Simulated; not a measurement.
# Ge2Al2Sr3, a composed functional: a self-consistent calculation at fixed positions

Program: an electronic-structure code (development build), plane waves with its own PAW datasets. The cell is a known structure type with other elements put in, then strained and with its atoms displaced. It was generated, and needn't be a real material.

## Input

Lengths are in Å, energies in eV and positions fractional. Keys for the starting density, mixing and convergence are left out.

```yaml
crystal:
  lattice:
    - [0.016817, 0.01152, 4.959631]
    - [4.225155, -0.003543, 0.014185]
    - [2.095904, 9.567682, -2.450051]
  atoms:
    - { symbol: Ge, position: [0.337861, 0.672841, 0.70317] }
    - { symbol: Ge, position: [0.635468, 0.337522, 0.275942] }
    - { symbol: Al, position: [0.406414, 0.063999, 0.882356] }
    - { symbol: Al, position: [0.600191, 0.904517, 0.130508] }
    - { symbol: Sr, position: [0.029938, 0.493401, 0.009194] }
    - { symbol: Sr, position: [0.121496, 0.843182, 0.357934] }
    - { symbol: Sr, position: [0.829423, 0.162286, 0.632467] }
kpoints:
  mp_grid: { grid: [4, 4, 2], shift: [0.5, 0.0, 0.0] }
magnetization:
  spin_polarized: false
scf:
  occupations: { method: fermi_dirac }
  lower_state_search: "off"
hamiltonian:
  pseudopotentials: { kind: paw }
  xc:
    exchange: { pbe: { weight: 1.0, kappa: 0.938, mu: 0.2716 } }
    correlation: pbe
basis:
  ecutwfc: 420
```

## Result

- Free energy: -20469.3059 eV per cell, -2924.1866 eV per atom (its zero depends on the PAW datasets)
- Energy extrapolated to zero smearing: -20469.2667 eV per cell
- Valence electrons: 64
- k-points at the start of the run: 16
- Spin: not polarised

Electrons near each atom are the smooth valence density's integral over a sphere (radii in Å: Ge 1.40, Al 1.40, Sr 1.40). The spheres may overlap, only waves up to 11 Å⁻¹ are summed, and the values aren't ionic charges.

| Atom | Electrons |
|---|---|
| Ge 1 | 12.89 |
| Ge 2 | 13.01 |
| Al 3 | 2.08 |
| Al 4 | 2.25 |
| Sr 5 | 8.04 |
| Sr 6 | 8.07 |
| Sr 7 | 8.03 |

Long-wave Fourier components of the smooth valence density, as its integral over the cell times exp(-iG·r), in electrons:

| h k l | d, Å | Re | Im |
|---|---|---|---|
| 0 0 1 | 9.575 | -5.07 | -1.41 |
| 1 0 0 | 4.807 | -1.58 | -1.14 |
| 1 0 -1 | 4.796 | -8.98 | -0.90 |
| 0 0 2 | 4.788 | -16.5 | -3.78 |
| 0 1 0 | 4.127 | -8.43 | 0.22 |
| 0 1 1 | 4.124 | -16.8 | -0.25 |
| 1 0 1 | 3.925 | 13.9 | -0.62 |
| 1 0 -2 | 3.908 | 13.9 | -2.47 |
| 0 1 -1 | 3.526 | 4.67 | -1.93 |
| 0 1 2 | 3.520 | 3.10 | 1.72 |
| 1 1 0 | 3.227 | 23.7 | 3.02 |
| 1 -1 -1 | 3.205 | 22.9 | 3.27 |
| 0 0 3 | 3.192 | 25.1 | 2.50 |
| 1 1 1 | 3.060 | -13.0 | -0.27 |

This state isn't known to be the ground state.
